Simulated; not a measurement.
# Ag2O2Ni, PBE with spin-orbit coupling: a self-consistent calculation at fixed positions

Program: an electronic-structure code (development build), plane waves with its own PAW datasets. The cell is strained, with displaced atoms. It was generated, and needn't be a real material.

## Input

Lengths are in Å, energies in eV and positions fractional. Keys for the starting density, mixing and convergence are left out.

```yaml
crystal:
  lattice:
    - [2.833532, 0.003419, 0.003384]
    - [-1.413805, 2.506051, -0.002744]
    - [-1.406457, 0.830865, 8.084779]
  atoms:
    - { symbol: Ag, position: [0.253648, 0.798814, 0.61627] }
    - { symbol: Ag, position: [0.784437, 0.240505, 0.348239] }
    - { symbol: O, position: [0.433987, 0.683102, 0.114245] }
    - { symbol: O, position: [0.585632, 0.341748, 0.899211] }
    - { symbol: Ni, position: [0.945288, 0.954083, 0.009539], spin: 2, spin_axis: [-0.17052, 0.10073, 0.98019] }
kpoints:
  mp_grid: { grid: [7, 7, 3], shift: [0.5, 0.0, 0.0] }
magnetization:
  noncollinear: true
  spin_orbit: true
scf:
  occupations: { method: fermi_dirac }
hamiltonian:
  pseudopotentials: { kind: paw_fr }
  xc: pbe
basis:
  ecutwfc: 420
```

## Result

- Free energy: -22156.4585 eV per cell, -4431.2917 eV per atom (its zero depends on the PAW datasets)
- Energy extrapolated to zero smearing: -22156.4277 eV per cell
- Valence electrons: 68
- k-points at the start of the run: 147
- Spin: spinor wavefunctions
- Total spin moment of the cell: about (0.2, 0.4, 0.4) μB

Electrons near each atom are the smooth valence density's integral over a sphere (radii in Å: Ag 1.40, O 0.95, Ni 1.38). The spheres may overlap, only waves up to 11 Å⁻¹ are summed, and the values aren't ionic charges. The spin moments are the program's own, under a smooth weight round each atom that overlaps its neighbours', so an atom can show some of a neighbour's spin and they needn't add up to the total.

| Atom | Electrons | Spin moment (x, y, z), μB |
|---|---|---|
| Ag 1 | 18.08 | 0.01, 0.01, 0.01 |
| Ag 2 | 18.17 | 0.01, 0.01, 0.01 |
| O 3 | 5.86 | 0.06, 0.10, 0.08 |
| O 4 | 5.67 | 0.06, 0.10, 0.08 |
| Ni 5 | 19.64 | 0.17, 0.31, 0.25 |

Long-wave Fourier components of the smooth valence density, as the integral over the cell of the density times exp(-iG·r), in electrons:

| h k l | d, Å | Re | Im |
|---|---|---|---|
| 0 0 1 | 8.087 | 2.49 | -4.03 |
| 0 0 2 | 4.043 | 14.0 | -2.68 |
| 0 0 3 | 2.696 | 26.7 | 4.37 |
| 0 1 0 | 2.495 | 11.9 | 3.26 |
| 1 0 0 | 2.457 | 6.71 | 4.25 |
| 0 1 1 | 2.455 | -5.07 | 2.78 |
| 1 -1 -1 | 2.451 | 16.6 | 0.13 |
| 1 0 -1 | 2.419 | -8.45 | 8.61 |
| 1 -1 0 | 2.416 | -7.97 | 0.59 |
| 0 1 -1 | 2.318 | 16.2 | 1.38 |
| 1 0 1 | 2.288 | 17.6 | 3.87 |
| 1 -1 -2 | 2.281 | 11.9 | -0.29 |
| 0 1 2 | 2.227 | 34.5 | 2.90 |
| 1 -1 1 | 2.200 | 31.5 | 1.70 |

This state isn't known to be the ground state.
